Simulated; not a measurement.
# CoS4SnCu2, r2SCAN +U: a self-consistent calculation at fixed positions

Program: an electronic-structure code (development build), plane waves with its own PAW datasets. The cell is a known structure type with other elements put in, then strained and with its atoms displaced. It was generated, and needn't be a real material.

## Input

Lengths are in Å, energies in eV and positions fractional. Keys for the starting density, mixing and convergence are left out.

```yaml
crystal:
  lattice:
    - [-0.031706, 5.600481, -0.095849]
    - [5.457971, -0.031706, 0.015457]
    - [2.697704, 2.880062, -5.336958]
  atoms:
    - { symbol: Co, position: [0.99106, 0.977505, 0.003815] }
    - { symbol: S, position: [0.366569, 0.342461, 0.762255] }
    - { symbol: S, position: [0.616442, 0.059647, 0.281843] }
    - { symbol: S, position: [0.910647, 0.878007, 0.743279] }
    - { symbol: S, position: [0.071932, 0.627742, 0.292612] }
    - { symbol: Sn, position: [0.50382, 0.502195, 0.978424] }
    - { symbol: Cu, position: [0.742868, 0.230252, 0.514084] }
    - { symbol: Cu, position: [0.298682, 0.799801, 0.471139] }
kpoints:
  mp_grid: { grid: [4, 4, 4], shift: [0.5, 0.0, 0.0] }
magnetization:
  spin_polarized: true
scf:
  occupations: { method: fermi_dirac }
hamiltonian:
  pseudopotentials: { kind: paw }
  xc: r2scan
  hubbard:
    projectors: all-electron-ortho-atomic
    sites:
      - { species: Co, l: d, u: 2.43, j: 0.84 }
      - { species: Cu, l: d, u: 3.74, j: 0.59 }
basis:
  ecutwfc: 500
```

## Result

- Free energy: -28056.8092 eV per cell, -3507.1012 eV per atom (its zero depends on the PAW datasets)
- Energy extrapolated to zero smearing: -28056.8046 eV per cell
- Valence electrons: 93
- k-points at the start of the run: 32
- Spin: collinear
- Total spin moment of the cell: about 3.0 μB

Electrons near each atom are the smooth valence density's integral over a sphere (radii in Å: Co 1.39, S 1.32, Sn 1.40, Cu 1.40). The spheres may overlap, only waves up to 11 Å⁻¹ are summed, and the values aren't ionic charges. The spin moments are the program's own, from other spheres that don't overlap.

| Atom | Electrons | Spin moment, μB |
|---|---|---|
| Co 1 | 16.55 | 2.38 |
| S 2 | 5.50 | 0.04 |
| S 3 | 6.02 | 0.04 |
| S 4 | 5.49 | 0.04 |
| S 5 | 5.36 | 0.06 |
| Sn 6 | 12.18 | 0.01 |
| Cu 7 | 18.67 | 0.03 |
| Cu 8 | 19.27 | 0.03 |

Long-wave Fourier components of the smooth valence density, as the integral over the cell of the density times exp(-iG·r), in electrons:

| h k l | d, Å | Re | Im |
|---|---|---|---|
| 0 0 1 | 5.294 | -9.88 | -0.29 |
| 1 0 1 | 5.022 | 6.56 | -1.13 |
| 1 0 0 | 4.878 | -0.48 | 1.98 |
| 0 1 0 | 4.862 | 12.9 | 2.42 |
| 0 1 1 | 4.840 | 2.89 | -0.66 |
| 1 -1 0 | 3.930 | -8.32 | -1.42 |
| 1 1 1 | 3.886 | -7.37 | 10.1 |
| 1 -1 1 | 3.200 | 53.2 | 11.1 |
| 1 1 2 | 3.164 | 49.6 | -11.5 |
| 1 -1 -1 | 3.113 | 50.6 | -15.0 |
| 1 1 0 | 3.102 | 45.2 | 6.61 |
| 1 0 2 | 3.034 | 7.05 | -2.10 |
| 0 1 -1 | 2.971 | -7.07 | 4.37 |
| 0 1 2 | 2.956 | 1.97 | -1.63 |

This state isn't known to be the ground state.
